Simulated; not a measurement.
# Ca4OSb2, a composed functional: a self-consistent calculation at fixed positions

Program: an electronic-structure code (development build), plane waves with its own PAW datasets. The cell matches entry 7221475 of the Crystallography Open Database, at 0.973 times its volume per atom.

## Input

Lengths are in Å, energies in eV and positions fractional. Keys for the starting density, mixing and convergence are left out.

```yaml
crystal:
  lattice:
    - [0.0, 4.634108, 0.0]
    - [4.634108, 0.0, 0.0]
    - [2.317054, 2.317054, -8.096066]
  atoms:
    - { symbol: Ca, position: [0.5, 0.0, 0.0] }
    - { symbol: Ca, position: [0.0, 0.5, 0.0] }
    - { symbol: Ca, position: [0.3332, 0.3332, 0.3336] }
    - { symbol: Ca, position: [0.6668, 0.6668, 0.6664] }
    - { symbol: O, position: [0.5, 0.5, 0.0] }
    - { symbol: Sb, position: [0.1387, 0.1387, 0.7226] }
    - { symbol: Sb, position: [0.8613, 0.8613, 0.2774] }
kpoints:
  mp_grid: { grid: [4, 4, 3], shift: [0.0, 0.0, 0.0] }
magnetization:
  spin_polarized: false
scf:
  occupations: { method: fermi_dirac, width: 0.0134 }
  lower_state_search: "off"
hamiltonian:
  pseudopotentials: { kind: paw }
  xc:
    exchange: { pbe: { weight: 1.0, kappa: 0.53, mu: 0.1432 } }
    correlation: pbesol
basis:
  ecutwfc: 420
```

## Result

- Free energy: -20606.0070 eV per cell, -2943.7153 eV per atom (its zero depends on the PAW datasets)
- Energy extrapolated to zero smearing: -20606.0070 eV per cell
- Valence electrons: 76
- k-points at the start of the run: 17
- Spin: not polarised

Electrons near each atom are the smooth valence density's integral over a sphere (radii in Å: Ca 1.40, O 0.95, Sb 1.40). The spheres may overlap, only waves up to 11 Å⁻¹ are summed, and the values aren't ionic charges.

| Atom | Electrons |
|---|---|
| Ca 1 | 8.63 |
| Ca 2 | 8.63 |
| Ca 3 | 8.40 |
| Ca 4 | 8.40 |
| O 5 | 5.63 |
| Sb 6 | 13.28 |
| Sb 7 | 13.28 |

Long-wave Fourier components of the smooth valence density, as its integral over the cell times exp(-iG·r), in electrons:

| h k l | d, Å | Re | Im |
|---|---|---|---|
| 0 0 1 | 8.096 | 10.1 | 0.00 |
| 0 1 0 | 4.455 | 2.37 | 0.00 |
| 0 1 1 | 4.455 | 2.37 | 0.00 |
| 1 0 0 | 4.455 | 2.37 | 0.00 |
| 1 0 1 | 4.455 | 2.37 | 0.00 |
| 0 0 2 | 4.048 | -8.57 | 0.00 |
| 0 1 2 | 3.516 | -9.87 | 0.00 |
| 0 1 -1 | 3.516 | -9.87 | 0.00 |
| 1 0 2 | 3.516 | -9.87 | 0.00 |
| 1 0 -1 | 3.516 | -9.87 | 0.00 |
| 1 1 1 | 3.277 | 23.9 | 0.00 |
| 1 -1 0 | 3.277 | 23.9 | 0.00 |
| 1 1 0 | 3.038 | -15.5 | 0.00 |
| 1 1 2 | 3.038 | -15.5 | 0.00 |

This state isn't known to be the ground state.
